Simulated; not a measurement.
# Ge2YbAuPd, HSE06: a self-consistent calculation at fixed positions

Program: an electronic-structure code (development build), plane waves with its own PAW datasets. The cell is a crystal's, with a point defect. It was generated, and needn't be a real material.

## Input

Lengths are in Å, energies in eV and positions fractional. Keys for the starting density, mixing and convergence are left out.

```yaml
crystal:
  lattice:
    - [-0.060265, 4.157242, -0.028117]
    - [4.171843, -0.060265, -0.053769]
    - [2.122405, 2.083323, -5.398175]
  atoms:
    - { symbol: Ge, position: [0.381952, 0.395231, 0.232236] }
    - { symbol: Ge, position: [0.650447, 0.634364, 0.71601] }
    - { symbol: Yb, position: [0.956942, 0.005813, 0.021903], spin: 1.0 }
    - { symbol: Au, position: [0.774262, 0.345057, 0.459792] }
    - { symbol: Pd, position: [0.189531, 0.749045, 0.498227], spin: 1.0 }
kpoints:
  mp_grid: { grid: [3, 3, 2], shift: [0, 0, 0] }
magnetization:
  spin_polarized: true
scf:
  occupations: { method: fermi_dirac }
hamiltonian:
  pseudopotentials: { kind: paw }
  xc: hse06
basis:
  ecutwfc: 420
```

## Result

The hybrid ran on the mesh above. Its free energy and density were then corrected to a 5×5×4 mesh, by adding the change that a PBE run showed between the two meshes.

- Free energy: -42514.0412 eV per cell, -8502.8082 eV per atom (its zero depends on the PAW datasets)
- Valence electrons: 89
- k-points at the start of the run: 10
- Spin: collinear, with every site's spin moment under 0.01 μB

Electrons near each atom are the smooth valence density's integral over a sphere (radii in Å: Ge 1.40, Yb 1.40, Au 1.40, Pd 1.40). The spheres may overlap, only waves up to 11 Å⁻¹ are summed, and the values aren't ionic charges.

| Atom | Electrons |
|---|---|
| Ge 1 | 13.28 |
| Ge 2 | 13.61 |
| Yb 3 | 22.12 |
| Au 4 | 18.33 |
| Pd 5 | 17.86 |

Long-wave Fourier components of the smooth valence density, as its integral over the cell times exp(-iG·r), in electrons:

| h k l | d, Å | Re | Im |
|---|---|---|---|
| 0 0 1 | 5.356 | -11.8 | -7.28 |
| 0 1 1 | 3.920 | 9.39 | -4.79 |
| 1 0 1 | 3.893 | -0.87 | 0.30 |
| 1 0 0 | 3.856 | 10.8 | 7.57 |
| 0 1 0 | 3.852 | -5.23 | 2.98 |
| 1 -1 0 | 2.987 | 13.5 | -4.53 |
| 1 1 1 | 2.901 | 14.5 | 1.95 |
| 0 1 2 | 2.747 | 27.8 | -1.35 |
| 1 0 2 | 2.727 | 29.2 | 3.03 |
| 1 0 -1 | 2.690 | 19.7 | 2.67 |
| 0 1 -1 | 2.678 | 35.6 | -5.37 |
| 0 0 2 | 2.678 | 17.4 | -4.70 |
| 1 -1 -1 | 2.618 | 30.9 | 12.7 |
| 1 -1 1 | 2.600 | 32.9 | 13.1 |

This state isn't known to be the ground state.
